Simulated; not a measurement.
# BRh3Dy, PBE: a self-consistent calculation at fixed positions

Program: an electronic-structure code (development build), plane waves with its own PAW datasets. The cell matches entry 1511092 of the Crystallography Open Database, at 0.984 times its volume per atom.

## Input

Lengths are in Å, energies in eV and positions fractional. Keys for the starting density, mixing and convergence are left out.

```yaml
crystal:
  lattice:
    - [4.1452999, 0.0, 0.0]
    - [0.0, 4.1452999, 0.0]
    - [0.0, 0.0, 4.1452999]
  atoms:
    - { symbol: B, position: [0.5, 0.5, 0.5] }
    - { symbol: Rh, position: [0.0, 0.5, 0.5] }
    - { symbol: Rh, position: [0.5, 0.0, 0.5] }
    - { symbol: Rh, position: [0.5, 0.5, 0.0] }
    - { symbol: Dy, position: [0.0, 0.0, 0.0] }
kpoints:
  mp_grid: { grid: [4, 4, 4], shift: [0.5, 0.5, 0.5] }
magnetization:
  spin_polarized: true
scf:
  occupations: { method: fermi_dirac }
hamiltonian:
  pseudopotentials: { kind: paw }
  xc: pbe
basis:
  ecutwfc: 420
```

## Result

- Free energy: -29973.5156 eV per cell, -5994.7031 eV per atom (its zero depends on the PAW datasets)
- Energy extrapolated to zero smearing: -29973.3866 eV per cell
- Valence electrons: 74
- k-points at the start of the run: 32 (the crystal's symmetry wasn't imposed)
- Spin: collinear
- Total spin moment of the cell: about 5.1 μB

Electrons near each atom are the smooth valence density's integral over a sphere (radii in Å: B 1.15, Rh 1.40, Dy 1.40). The spheres may overlap, only waves up to 11 Å⁻¹ are summed, and the values aren't ionic charges. The spin moments are the program's own, from other spheres that don't overlap.

| Atom | Electrons | Spin moment, μB |
|---|---|---|
| B 1 | 3.53 | 0.00 |
| Rh 2 | 16.54 | 0.05 |
| Rh 3 | 16.54 | 0.05 |
| Rh 4 | 16.54 | 0.05 |
| Dy 5 | 17.94 | 4.87 |

Long-wave Fourier components of the smooth valence density, as its integral over the cell times exp(-iG·r), in electrons:

| h k l | d, Å | Re | Im |
|---|---|---|---|
| 0 0 1 | 4.145 | 0.04 | 0.00 |
| 0 1 0 | 4.145 | 0.04 | 0.00 |
| 1 0 0 | 4.145 | 0.04 | 0.00 |
| 0 1 1 | 2.931 | 3.12 | 0.00 |
| 0 1 -1 | 2.931 | 3.12 | 0.00 |
| 1 0 1 | 2.931 | 3.12 | 0.00 |
| 1 0 -1 | 2.931 | 3.12 | 0.00 |
| 1 1 0 | 2.931 | 3.12 | 0.00 |
| 1 -1 0 | 2.931 | 3.12 | 0.00 |
| 1 1 1 | 2.393 | 35.0 | 0.00 |
| 1 1 -1 | 2.393 | 35.0 | 0.00 |
| 1 -1 1 | 2.393 | 35.0 | 0.00 |
| 1 -1 -1 | 2.393 | 35.0 | 0.00 |
| 0 0 2 | 2.073 | 30.5 | 0.00 |

This state isn't known to be the ground state. An open f shell has many self-consistent states, and a run often ends in a higher one.
